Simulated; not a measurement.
# Br6SnRb, a composed functional: a self-consistent calculation at fixed positions

Program: an electronic-structure code (development build), plane waves with its own PAW datasets. The cell is a crystal's, with a point defect. It was generated, and needn't be a real material.

## Input

Lengths are in Å, energies in eV and positions fractional. Keys for the starting density, mixing and convergence are left out.

```yaml
crystal:
  lattice:
    - [0.070029, 5.239025, 5.297383]
    - [5.313611, 0.034574, 5.332838]
    - [5.282856, 5.243724, 0.06533]
  atoms:
    - { symbol: Br, position: [0.757262, 0.243333, 0.265234] }
    - { symbol: Br, position: [0.244939, 0.720224, 0.313368] }
    - { symbol: Br, position: [0.258046, 0.739604, 0.772873] }
    - { symbol: Br, position: [0.759275, 0.245284, 0.782967] }
    - { symbol: Br, position: [0.245648, 0.244308, 0.755486] }
    - { symbol: Br, position: [0.746596, 0.730748, 0.238216] }
    - { symbol: Sn, position: [0.539884, 0.474041, 0.504183] }
    - { symbol: Rb, position: [0.750061, 0.730566, 0.750535] }
kpoints:
  mp_grid: { grid: [3, 3, 3], shift: [0.0, 0.0, 0.5] }
magnetization:
  spin_polarized: false
scf:
  occupations: { method: gaussian, width: 0.031 }
  lower_state_search: "off"
hamiltonian:
  pseudopotentials: { kind: paw }
  xc: { exchange: r2scan, correlation: pbesol }
total_charge: 2
basis:
  ecutwfc: 500
```

## Result

- Free energy: -26135.2274 eV per cell, -3266.9034 eV per atom (its zero depends on the PAW datasets)
- Energy extrapolated to zero smearing: -26135.2216 eV per cell
- Valence electrons: 63
- k-points at the start of the run: 14
- Spin: not polarised

Electrons near each atom are the smooth valence density's integral over a sphere (radii in Å: Br 1.40, Sn 1.40, Rb 1.40). The spheres may overlap, only waves up to 11 Å⁻¹ are summed, and the values aren't ionic charges.

| Atom | Electrons |
|---|---|
| Br 1 | 5.95 |
| Br 2 | 5.88 |
| Br 3 | 5.78 |
| Br 4 | 5.87 |
| Br 5 | 5.79 |
| Br 6 | 5.95 |
| Sn 7 | 12.09 |
| Rb 8 | 7.43 |

Long-wave Fourier components of the smooth valence density, as its integral over the cell times exp(-iG·r), in electrons:

| h k l | d, Å | Re | Im |
|---|---|---|---|
| 1 1 1 | 6.135 | -11.4 | -5.87 |
| 0 1 0 | 6.081 | -13.9 | 4.93 |
| 0 0 1 | 6.035 | -11.8 | 7.56 |
| 1 0 0 | 6.027 | -10.8 | 9.91 |
| 1 1 0 | 5.282 | 14.6 | -1.83 |
| 0 1 1 | 5.262 | 14.3 | 0.44 |
| 1 0 1 | 5.224 | 14.6 | -1.05 |
| 1 2 1 | 3.764 | 6.93 | -0.09 |
| 2 1 1 | 3.724 | 6.46 | -3.42 |
| 1 1 2 | 3.721 | 7.83 | 5.93 |
| 0 1 -1 | 3.704 | 7.31 | 0.25 |
| 1 -1 0 | 3.694 | 6.14 | -3.13 |
| 1 0 -1 | 3.693 | 6.27 | -0.56 |
| 2 2 1 | 3.205 | -7.56 | 6.02 |

This state isn't known to be the ground state.
